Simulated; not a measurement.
# HfF6Rb2, PBE: a self-consistent calculation at fixed positions

Program: an electronic-structure code (development build), plane waves with its own PAW datasets. The cell is strained, with displaced atoms. It was generated, and needn't be a real material.

## Input

Lengths are in Å, energies in eV and positions fractional. Keys for the starting density, mixing and convergence are left out.

```yaml
crystal:
  lattice:
    - [6.184168, 0.022065, 0.084411]
    - [-3.072976, 5.336098, -0.047767]
    - [0.06626, -0.005041, 4.733615]
  atoms:
    - { symbol: Hf, position: [0.000788, 0.997836, 0.991336] }
    - { symbol: F, position: [0.162349, 0.835543, 0.212993] }
    - { symbol: F, position: [0.15994, 0.328968, 0.20564] }
    - { symbol: F, position: [0.666441, 0.837246, 0.214299] }
    - { symbol: F, position: [0.835219, 0.157008, 0.791567] }
    - { symbol: F, position: [0.338794, 0.176143, 0.803885] }
    - { symbol: F, position: [0.836796, 0.667101, 0.787877] }
    - { symbol: Rb, position: [0.338488, 0.6772, 0.68818] }
    - { symbol: Rb, position: [0.660004, 0.334175, 0.314291] }
kpoints:
  mp_grid: { grid: [4, 4, 4], shift: [0.0, 0.5, 0.5] }
magnetization:
  spin_polarized: false
scf:
  occupations: { method: fermi_dirac, width: 0.0188 }
  lower_state_search: "off"
hamiltonian:
  pseudopotentials: { kind: paw }
  xc: pbe
basis:
  ecutwfc: 420
```

## Result

- Free energy: -27120.0641 eV per cell, -3013.3405 eV per atom (its zero depends on the PAW datasets)
- Energy extrapolated to zero smearing: -27120.0641 eV per cell
- Valence electrons: 86
- k-points at the start of the run: 32
- Spin: not polarised

Electrons near each atom are the smooth valence density's integral over a sphere (radii in Å: Hf 1.40, F 0.96, Rb 1.40). The spheres may overlap, only waves up to 11 Å⁻¹ are summed, and the values aren't ionic charges.

| Atom | Electrons |
|---|---|
| Hf 1 | 24.43 |
| F 2 | 6.72 |
| F 3 | 6.73 |
| F 4 | 6.72 |
| F 5 | 6.74 |
| F 6 | 6.74 |
| F 7 | 6.73 |
| Rb 8 | 7.46 |
| Rb 9 | 7.46 |

Long-wave Fourier components of the smooth valence density, as its integral over the cell times exp(-iG·r), in electrons:

| h k l | d, Å | Re | Im |
|---|---|---|---|
| 1 0 0 | 5.369 | 21.9 | 0.09 |
| 0 1 0 | 5.347 | 22.7 | 0.35 |
| 1 -1 0 | 5.336 | 22.4 | -0.40 |
| 0 0 1 | 4.732 | 26.5 | 0.96 |
| 1 0 1 | 3.591 | 20.6 | 0.10 |
| 1 -1 1 | 3.585 | 24.4 | 0.67 |
| 0 1 -1 | 3.548 | 20.9 | -1.55 |
| 0 1 1 | 3.540 | 23.9 | 0.14 |
| 1 0 -1 | 3.510 | 24.3 | -1.53 |
| 1 -1 -1 | 3.497 | 20.9 | -1.39 |
| 1 1 0 | 3.098 | 15.1 | 0.64 |
| 2 -1 0 | 3.091 | 15.0 | 0.06 |
| 1 -2 0 | 3.079 | 15.0 | 1.45 |
| 2 0 0 | 2.684 | -1.34 | -0.19 |

This state isn't known to be the ground state.
